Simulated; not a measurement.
# Au5Al10, PBE: a self-consistent calculation at fixed positions

Program: an electronic-structure code (development build), plane waves with its own PAW datasets. The cell is a slab in vacuum. It was generated, and needn't be a real material.

## Input

Lengths are in Å, energies in eV and positions fractional. Keys for the starting density, mixing and convergence are left out.

```yaml
crystal:
  lattice:
    - [4.262496, 0.0, 0.0]
    - [2.046382, -3.715311, 0.0]
    - [0.0, 0.0, 25.872155]
  atoms:
    - { symbol: Au, position: [0.18927, 0.186455, 0.064555] }
    - { symbol: Au, position: [0.448428, 0.651566, 0.199048] }
    - { symbol: Au, position: [0.825318, 0.833351, 0.340601] }
    - { symbol: Au, position: [0.163995, 0.188826, 0.471942] }
    - { symbol: Au, position: [0.509032, 0.545278, 0.588188] }
    - { symbol: Al, position: [0.594485, 0.468737, 0.094289] }
    - { symbol: Al, position: [0.793481, 0.878441, 0.232348] }
    - { symbol: Al, position: [0.132036, 0.236434, 0.365426] }
    - { symbol: Al, position: [0.478817, 0.565159, 0.504069] }
    - { symbol: Al, position: [0.872082, 0.872215, 0.633898] }
    - { symbol: Al, position: [0.816006, 0.830418, 0.052512] }
    - { symbol: Al, position: [0.228028, 0.209948, 0.158852] }
    - { symbol: Al, position: [0.456259, 0.631094, 0.297122] }
    - { symbol: Al, position: [0.772157, 0.941219, 0.440981] }
    - { symbol: Al, position: [0.144097, 0.240054, 0.583354] }
kpoints:
  mp_grid: { grid: [5, 5, 1], shift: [0.0, 0.0, 0.0] }
magnetization:
  spin_polarized: false
scf:
  occupations: { method: fermi_dirac }
  lower_state_search: "off"
hamiltonian:
  pseudopotentials: { kind: paw }
  xc: pbe
basis:
  ecutwfc: 420
```

## Result

- Free energy: -71122.1091 eV per cell, -4741.4739 eV per atom (its zero depends on the PAW datasets)
- Energy extrapolated to zero smearing: -71122.0049 eV per cell
- Valence electrons: 125
- k-points at the start of the run: 13
- Spin: not polarised

Electrons near each atom are the smooth valence density's integral over a sphere (radii in Å: Au 1.40, Al 1.40). The spheres may overlap, only waves up to 11 Å⁻¹ are summed, and the values aren't ionic charges.

| Atom | Electrons |
|---|---|
| Au 1 | 18.29 |
| Au 2 | 18.25 |
| Au 3 | 18.21 |
| Au 4 | 18.17 |
| Au 5 | 18.32 |
| Al 6 | 2.43 |
| Al 7 | 2.28 |
| Al 8 | 2.25 |
| Al 9 | 2.62 |
| Al 10 | 1.95 |
| Al 11 | 2.42 |
| Al 12 | 2.34 |
| Al 13 | 2.24 |
| Al 14 | 2.26 |
| Al 15 | 2.41 |

Long-wave Fourier components of the smooth valence density, as its integral over the cell times exp(-iG·r), in electrons:

| h k l | d, Å | Re | Im |
|---|---|---|---|
| 0 0 1 | 25.872 | -27.4 | -44.9 |
| 0 0 2 | 12.936 | 18.4 | -24.2 |
| 0 0 3 | 8.624 | -4.56 | -0.63 |
| 0 0 4 | 6.468 | -6.84 | -19.1 |
| 0 0 5 | 5.174 | 8.77 | -7.57 |
| 0 0 6 | 4.312 | -0.45 | -11.0 |
| 1 0 0 | 3.734 | -8.28 | -14.8 |
| 0 1 0 | 3.715 | -3.24 | 2.14 |
| 0 0 7 | 3.696 | -29.8 | -44.8 |
| 1 0 1 | 3.695 | 0.23 | -10.2 |
| 1 0 -1 | 3.695 | 2.61 | -5.57 |
| 0 1 1 | 3.678 | 15.8 | -12.9 |
| 0 1 -1 | 3.678 | -7.15 | 2.94 |
| 1 1 0 | 3.661 | -2.30 | -21.1 |

This state isn't known to be the ground state.
